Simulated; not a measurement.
# ClNi2Si2, a composed functional: a self-consistent calculation at fixed positions

Program: an electronic-structure code (development build), plane waves with its own PAW datasets. The cell is a known structure type with other elements put in, at an estimated volume. It was generated, and needn't be a real material.

## Input

Lengths are in Å, energies in eV and positions fractional. Keys for the starting density, mixing and convergence are left out.

```yaml
crystal:
  lattice:
    - [0.0, 3.96094236, 0.0]
    - [3.96094236, 0.0, 0.0]
    - [1.98047118, 1.98047118, -4.71188466]
  atoms:
    - { symbol: Cl, position: [0.0, 0.0, 0.0], spin: 0.0 }
    - { symbol: Ni, position: [0.75, 0.25, 0.5], spin: 2.0 }
    - { symbol: Ni, position: [0.25, 0.75, 0.5], spin: 2.0 }
    - { symbol: Si, position: [0.371, 0.371, 0.258], spin: 0.0 }
    - { symbol: Si, position: [0.629, 0.629, 0.742], spin: 0.0 }
kpoints:
  mp_grid: { grid: [5, 5, 4], shift: [0, 0, 0] }
magnetization:
  spin_polarized: true
scf:
  occupations: { method: fermi_dirac }
hamiltonian:
  pseudopotentials: { kind: paw }
  xc:
    exchange: pbe
    correlation: pbe
    exx: { coeff: 0.333, omega: 0.186 }
basis:
  ecutwfc: 420
```

## Result

- Free energy: -14026.7927 eV per cell, -2805.3585 eV per atom (its zero depends on the PAW datasets)
- Energy extrapolated to zero smearing: -14026.7717 eV per cell
- Valence electrons: 51
- k-points at the start of the run: 33
- Spin: collinear
- Total spin moment of the cell: about 0.8 μB

Electrons near each atom are the smooth valence density's integral over a sphere (radii in Å: Cl 1.28, Ni 1.38, Si 1.40). The spheres may overlap, only waves up to 11 Å⁻¹ are summed, and the values aren't ionic charges. The spin moments are the program's own, from other spheres that don't overlap.

| Atom | Electrons | Spin moment, μB |
|---|---|---|
| Cl 1 | 6.18 | -0.02 |
| Ni 2 | 17.94 | 0.52 |
| Ni 3 | 17.94 | 0.52 |
| Si 4 | 3.48 | -0.01 |
| Si 5 | 3.48 | -0.01 |

Long-wave Fourier components of the smooth valence density, as its integral over the cell times exp(-iG·r), in electrons:

| h k l | d, Å | Re | Im |
|---|---|---|---|
| 0 0 1 | 4.712 | -26.9 | 0.00 |
| 0 1 0 | 3.651 | 2.20 | 0.00 |
| 0 1 1 | 3.651 | 2.20 | 0.00 |
| 1 0 0 | 3.651 | 2.20 | 0.00 |
| 1 0 1 | 3.651 | 2.20 | 0.00 |
| 1 1 1 | 2.801 | -21.5 | 0.00 |
| 1 -1 0 | 2.801 | -21.5 | 0.00 |
| 0 1 2 | 2.461 | 3.17 | 0.00 |
| 0 1 -1 | 2.461 | 3.17 | 0.00 |
| 1 0 2 | 2.461 | 3.17 | 0.00 |
| 1 0 -1 | 2.461 | 3.17 | 0.00 |
| 1 1 0 | 2.408 | 26.5 | 0.00 |
| 1 1 2 | 2.408 | 26.5 | 0.00 |
| 1 -1 1 | 2.408 | 26.5 | 0.00 |

This state isn't known to be the ground state.
